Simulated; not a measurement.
# Rh3Pa, r2SCAN with spin-orbit coupling: a self-consistent calculation at fixed positions

Program: an electronic-structure code (development build), plane waves with its own PAW datasets. The cell matches entry 1523566 of the Crystallography Open Database, at 1.002 times its volume per atom.

## Input

Lengths are in Å, energies in eV and positions fractional. Keys for the starting density, mixing and convergence are left out.

```yaml
crystal:
  lattice:
    - [4.039777, 0.0, 0.0]
    - [0.0, 4.039777, 0.0]
    - [0.0, 0.0, 4.039777]
  atoms:
    - { symbol: Rh, position: [0.0, 0.5, 0.5] }
    - { symbol: Rh, position: [0.5, 0.0, 0.5] }
    - { symbol: Rh, position: [0.5, 0.5, 0.0] }
    - { symbol: Pa, position: [0.0, 0.0, 0.0] }
kpoints:
  mp_grid: { grid: [5, 5, 5], shift: [0.5, 0.5, 0.5] }
magnetization:
  noncollinear: true
  spin_orbit: true
scf:
  occupations: { method: fermi_dirac }
hamiltonian:
  pseudopotentials: { kind: paw_fr }
  xc: r2scan
basis:
  ecutwfc: 500
```

## Result

- Free energy: -32856.2088 eV per cell, -8214.0522 eV per atom (its zero depends on the PAW datasets)
- Energy extrapolated to zero smearing: -32856.1528 eV per cell
- Valence electrons: 64
- k-points at the start of the run: 10
- Spin: spinor wavefunctions, with every site's spin moment under 0.01 μB

Electrons near each atom are the smooth valence density's integral over a sphere (radii in Å: Rh 1.40, Pa 1.40). The spheres may overlap, only waves up to 11 Å⁻¹ are summed, and the values aren't ionic charges.

| Atom | Electrons |
|---|---|
| Rh 1 | 16.44 |
| Rh 2 | 16.44 |
| Rh 3 | 16.44 |
| Pa 4 | 9.87 |

Long-wave Fourier components of the smooth valence density, as its integral over the cell times exp(-iG·r), in electrons:

| h k l | d, Å | Re | Im |
|---|---|---|---|
| 0 0 1 | 4.040 | -5.91 | 0.00 |
| 0 1 0 | 4.040 | -5.91 | 0.00 |
| 1 0 0 | 4.040 | -5.91 | 0.00 |
| 0 1 1 | 2.857 | -6.06 | 0.00 |
| 0 1 -1 | 2.857 | -6.06 | 0.00 |
| 1 0 1 | 2.857 | -6.06 | 0.00 |
| 1 0 -1 | 2.857 | -6.06 | 0.00 |
| 1 1 0 | 2.857 | -6.06 | 0.00 |
| 1 -1 0 | 2.857 | -6.06 | 0.00 |
| 1 1 1 | 2.332 | 27.3 | 0.00 |
| 1 1 -1 | 2.332 | 27.3 | 0.00 |
| 1 -1 1 | 2.332 | 27.3 | 0.00 |
| 1 -1 -1 | 2.332 | 27.3 | 0.00 |
| 0 0 2 | 2.020 | 21.9 | 0.00 |

This state isn't known to be the ground state.
